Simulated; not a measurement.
# VF6Cs2Rb, ωPBEh: a self-consistent calculation at fixed positions

Program: an electronic-structure code (development build), plane waves with its own PAW datasets. The cell is a known structure type with other elements put in, then strained and with its atoms displaced. It was generated, and needn't be a real material.

## Input

Lengths are in Å, energies in eV and positions fractional. Keys for the starting density, mixing and convergence are left out.

```yaml
crystal:
  lattice:
    - [-0.006559, 4.801334, 4.799223]
    - [4.86214, -0.034963, 4.827628]
    - [4.750883, 4.718481, 0.076294]
  atoms:
    - { symbol: V, position: [0.004773, 0.984724, 0.004056] }
    - { symbol: F, position: [0.794295, 0.178135, 0.250766] }
    - { symbol: F, position: [0.220037, 0.799056, 0.184707] }
    - { symbol: F, position: [0.233838, 0.785223, 0.784662] }
    - { symbol: F, position: [0.797645, 0.225736, 0.803243] }
    - { symbol: F, position: [0.182734, 0.196154, 0.824592] }
    - { symbol: F, position: [0.796365, 0.780381, 0.153133] }
    - { symbol: Cs, position: [0.237052, 0.263143, 0.241816] }
    - { symbol: Cs, position: [0.77486, 0.717882, 0.775987] }
    - { symbol: Rb, position: [0.514166, 0.468419, 0.521503] }
kpoints:
  mp_grid: { grid: [2, 2, 2], shift: [0, 0, 0] }
magnetization:
  spin_polarized: false
scf:
  occupations: { method: fermi_dirac, width: 0.0353 }
hamiltonian:
  pseudopotentials: { kind: paw }
  xc: wpbeh
basis:
  ecutwfc: 420
```

## Result

The hybrid ran on the mesh above. Its free energy and density were then corrected to a 3×3×4 mesh, by adding the change that a PBE run showed between the two meshes.

- Free energy: -22386.8327 eV per cell, -2238.6833 eV per atom (its zero depends on the PAW datasets)
- Valence electrons: 82
- k-points at the start of the run: 8
- Spin: not polarised

Electrons near each atom are the smooth valence density's integral over a sphere (radii in Å: V 1.40, F 0.96, Cs 1.40, Rb 1.40). The spheres may overlap, only waves up to 11 Å⁻¹ are summed, and the values aren't ionic charges.

| Atom | Electrons |
|---|---|
| V 1 | 12.68 |
| F 2 | 6.72 |
| F 3 | 6.75 |
| F 4 | 6.73 |
| F 5 | 6.74 |
| F 6 | 6.77 |
| F 7 | 6.73 |
| Cs 8 | 6.67 |
| Cs 9 | 6.68 |
| Rb 10 | 7.47 |

Long-wave Fourier components of the smooth valence density, as its integral over the cell times exp(-iG·r), in electrons:

| h k l | d, Å | Re | Im |
|---|---|---|---|
| 0 1 0 | 5.594 | 13.3 | 0.11 |
| 1 0 0 | 5.551 | 15.9 | 0.18 |
| 1 1 1 | 5.541 | 12.4 | 0.09 |
| 0 0 1 | 5.424 | 18.4 | 1.08 |
| 0 1 1 | 4.808 | 18.9 | 2.31 |
| 1 0 1 | 4.776 | 20.6 | -1.63 |
| 1 1 0 | 4.774 | 20.8 | -1.76 |
| 1 -1 0 | 3.431 | 12.0 | -1.45 |
| 1 2 1 | 3.426 | 12.1 | -3.23 |
| 2 1 1 | 3.394 | 13.0 | -4.49 |
| 0 1 -1 | 3.359 | 13.5 | 7.11 |
| 1 0 -1 | 3.351 | 13.7 | -1.00 |
| 1 1 2 | 3.347 | 11.3 | 4.30 |
| 0 2 1 | 2.931 | -1.87 | -0.72 |

This state isn't known to be the ground state.
